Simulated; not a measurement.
# Ti2O4, r2SCAN: a self-consistent calculation at fixed positions

Program: an electronic-structure code (development build), plane waves with its own PAW datasets. The cell is strained, with displaced atoms. It was generated, and needn't be a real material.

## Input

Lengths are in Å, energies in eV and positions fractional. Keys for the starting density, mixing and convergence are left out.

```yaml
crystal:
  lattice:
    - [-1.79523723, 1.86513702, 4.78265368]
    - [2.0182576, -1.90442069, 4.88691332]
    - [1.71347099, 1.82265445, -4.79826801]
  atoms:
    - { symbol: Ti, position: [0.00510711, 0.99472724, 0.99663928], spin: 1.0 }
    - { symbol: Ti, position: [0.74909927, 0.24326128, 0.49487223], spin: 1.0 }
    - { symbol: O, position: [0.17817305, 0.18097467, 0.0061611] }
    - { symbol: O, position: [0.92956983, 0.42426468, 0.50414362] }
    - { symbol: O, position: [0.57186111, 0.07454505, 0.50360215] }
    - { symbol: O, position: [0.82217798, 0.81948109, 0.99687321] }
kpoints:
  mp_grid: { grid: [5, 5, 7], shift: [0.0, 0.0, 0.0] }
magnetization:
  spin_polarized: true
scf:
  occupations: { method: fermi_dirac }
hamiltonian:
  pseudopotentials: { kind: paw }
  xc: r2scan
basis:
  ecutwfc: 500
```

## Result

- Free energy: -7288.2565 eV per cell, -1214.7094 eV per atom (its zero depends on the PAW datasets)
- Energy extrapolated to zero smearing: -7288.2565 eV per cell
- Valence electrons: 48
- k-points at the start of the run: 88
- Spin: collinear, with every site's spin moment under 0.01 μB

Electrons near each atom are the smooth valence density's integral over a sphere (radii in Å: Ti 1.40, O 0.95). The spheres may overlap, only waves up to 11 Å⁻¹ are summed, and the values aren't ionic charges.

| Atom | Electrons |
|---|---|
| Ti 1 | 12.94 |
| Ti 2 | 12.98 |
| O 3 | 5.97 |
| O 4 | 5.93 |
| O 5 | 5.96 |
| O 6 | 5.92 |

Long-wave Fourier components of the smooth valence density, as its integral over the cell times exp(-iG·r), in electrons:

| h k l | d, Å | Re | Im |
|---|---|---|---|
| 1 1 -1 | 4.831 | -0.04 | -0.21 |
| 0 1 0 | 3.532 | 12.5 | -12.2 |
| 0 1 -1 | 3.451 | 12.1 | 12.5 |
| 1 0 0 | 3.435 | 12.1 | 11.8 |
| 1 0 -1 | 3.423 | 12.2 | -12.4 |
| 1 -1 0 | 2.679 | -0.01 | -0.09 |
| 0 0 1 | 2.564 | 0.00 | 0.02 |
| 1 2 -1 | 2.495 | -1.82 | -1.71 |
| 1 2 -2 | 2.433 | -1.92 | 1.52 |
| 2 1 -1 | 2.417 | -1.68 | 1.29 |
| 2 2 -2 | 2.415 | 7.71 | -0.17 |
| 2 1 -2 | 2.382 | -1.30 | -2.17 |
| 0 2 -1 | 2.382 | 2.57 | 0.40 |
| 2 0 -1 | 2.306 | 2.38 | -0.71 |

This state isn't known to be the ground state.
